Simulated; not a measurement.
# SiRhSc, a composed functional: a self-consistent calculation at fixed positions

Program: an electronic-structure code (development build), plane waves with its own PAW datasets. The cell is a known structure type with other elements put in, at an estimated volume. It was generated, and needn't be a real material.

## Input

Lengths are in Å, energies in eV and positions fractional. Keys for the starting density, mixing and convergence are left out.

```yaml
crystal:
  lattice:
    - [0.0, 2.974161, 2.974161]
    - [2.974161, 0.0, 2.974161]
    - [2.974161, 2.974161, 0.0]
  atoms:
    - { symbol: Si, position: [0.0, 0.0, 0.0] }
    - { symbol: Rh, position: [0.75, 0.75, 0.75] }
    - { symbol: Sc, position: [0.5, 0.5, 0.5] }
kpoints:
  mp_grid: { grid: [3, 3, 3], shift: [0, 0, 0] }
magnetization:
  spin_polarized: false
scf:
  occupations: { method: fermi_dirac, width: 0.0102 }
hamiltonian:
  pseudopotentials: { kind: paw }
  xc:
    exchange: hjs_pbesol
    correlation: pbesol
    exx: { coeff: 0.319, omega: 0.191 }
basis:
  ecutwfc: 420
```

## Result

The hybrid ran on the mesh above. Its free energy and density were then corrected to a 5×5×5 mesh, by adding the change that a PBEsol run showed between the two meshes.

- Free energy: -9114.3396 eV per cell, -3038.1132 eV per atom (its zero depends on the PAW datasets)
- Valence electrons: 32
- k-points at the start of the run: 4
- Spin: not polarised

Electrons near each atom are the smooth valence density's integral over a sphere (radii in Å: Si 1.40, Rh 1.40, Sc 1.40). The spheres may overlap, only waves up to 11 Å⁻¹ are summed, and the values aren't ionic charges.

| Atom | Electrons |
|---|---|
| Si 1 | 3.37 |
| Rh 2 | 16.69 |
| Sc 3 | 9.72 |

Long-wave Fourier components of the smooth valence density, as the integral over the cell of the density times exp(-iG·r), in electrons:

| h k l | d, Å | Re | Im |
|---|---|---|---|
| 0 0 1 | 3.434 | -5.50 | 11.9 |
| 0 1 0 | 3.434 | -5.50 | 11.9 |
| 1 0 0 | 3.434 | -5.50 | 11.9 |
| 1 1 1 | 3.434 | -5.50 | -11.9 |
| 0 1 1 | 2.974 | -3.49 | 0.00 |
| 1 0 1 | 2.974 | -3.49 | 0.00 |
| 1 1 0 | 2.974 | -3.49 | 0.00 |
| 0 1 -1 | 2.103 | 11.6 | 0.00 |
| 1 0 -1 | 2.103 | 11.6 | 0.00 |
| 1 1 2 | 2.103 | 11.6 | 0.00 |
| 1 2 1 | 2.103 | 11.6 | 0.00 |
| 1 -1 0 | 2.103 | 11.6 | 0.00 |
| 2 1 1 | 2.103 | 11.6 | 0.00 |
| 0 1 2 | 1.794 | -3.56 | -5.43 |

This state isn't known to be the ground state.
